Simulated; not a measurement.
# Ir6Hf2, PBE: a self-consistent calculation at fixed positions

Program: an electronic-structure code (development build), plane waves with its own PAW datasets. The cell matches entry 1537853 of the Crystallography Open Database, at 1.005 times its volume per atom.

## Input

Lengths are in Å, energies in eV and positions fractional. Keys for the starting density, mixing and convergence are left out.

```yaml
crystal:
  lattice:
    - [3.94120943, 0.0, 3.94120943]
    - [0.0, 3.94120943, 0.0]
    - [3.94120943, 0.0, -3.94120943]
  atoms:
    - { symbol: Ir, position: [0.25, 0.5, 0.75], spin: 1.0 }
    - { symbol: Ir, position: [0.75, 0.5, 0.25], spin: 1.0 }
    - { symbol: Ir, position: [0.0, 0.0, 0.5], spin: 1.0 }
    - { symbol: Ir, position: [0.5, 0.0, 0.0], spin: 1.0 }
    - { symbol: Ir, position: [0.25, 0.5, 0.25], spin: 1.0 }
    - { symbol: Ir, position: [0.75, 0.5, 0.75], spin: 1.0 }
    - { symbol: Hf, position: [0.0, 0.0, 0.0] }
    - { symbol: Hf, position: [0.5, 0.0, 0.5] }
kpoints:
  mp_grid: { grid: [3, 5, 3], shift: [0.5, 0.0, 0.5] }
magnetization:
  spin_polarized: true
scf:
  occupations: { method: gaussian, width: 0.1625 }
hamiltonian:
  pseudopotentials: { kind: paw }
  xc: pbe
basis:
  ecutwfc: 420
```

## Result

- Free energy: -103060.7428 eV per cell, -12882.5928 eV per atom (its zero depends on the PAW datasets)
- Energy extrapolated to zero smearing: -103060.7027 eV per cell
- Valence electrons: 154
- k-points at the start of the run: 9
- Spin: collinear, with every site's spin moment under 0.01 μB

Electrons near each atom are the smooth valence density's integral over a sphere (radii in Å: Ir 1.40, Hf 1.40). The spheres may overlap, only waves up to 11 Å⁻¹ are summed, and the values aren't ionic charges.

| Atom | Electrons |
|---|---|
| Ir 1 | 16.15 |
| Ir 2 | 16.15 |
| Ir 3 | 16.16 |
| Ir 4 | 16.16 |
| Ir 5 | 16.15 |
| Ir 6 | 16.15 |
| Hf 7 | 24.35 |
| Hf 8 | 24.35 |

Long-wave Fourier components of the smooth valence density, as its integral over the cell times exp(-iG·r), in electrons:

| h k l | d, Å | Re | Im |
|---|---|---|---|
| 0 1 0 | 3.941 | 15.9 | 0.00 |
| 1 0 1 | 3.941 | 15.9 | 0.00 |
| 1 0 -1 | 3.941 | 15.9 | 0.00 |
| 0 0 2 | 2.787 | 14.6 | 0.00 |
| 1 1 1 | 2.787 | 14.7 | 0.00 |
| 1 1 -1 | 2.787 | 14.7 | 0.00 |
| 1 -1 1 | 2.787 | 14.7 | 0.00 |
| 1 -1 -1 | 2.787 | 14.7 | 0.00 |
| 2 0 0 | 2.787 | 14.6 | 0.00 |
| 0 1 2 | 2.276 | 69.9 | 0.00 |
| 0 1 -2 | 2.276 | 69.9 | 0.00 |
| 2 1 0 | 2.276 | 69.9 | 0.00 |
| 2 -1 0 | 2.276 | 69.9 | 0.00 |
| 0 2 0 | 1.971 | 56.8 | 0.00 |

This state isn't known to be the ground state.
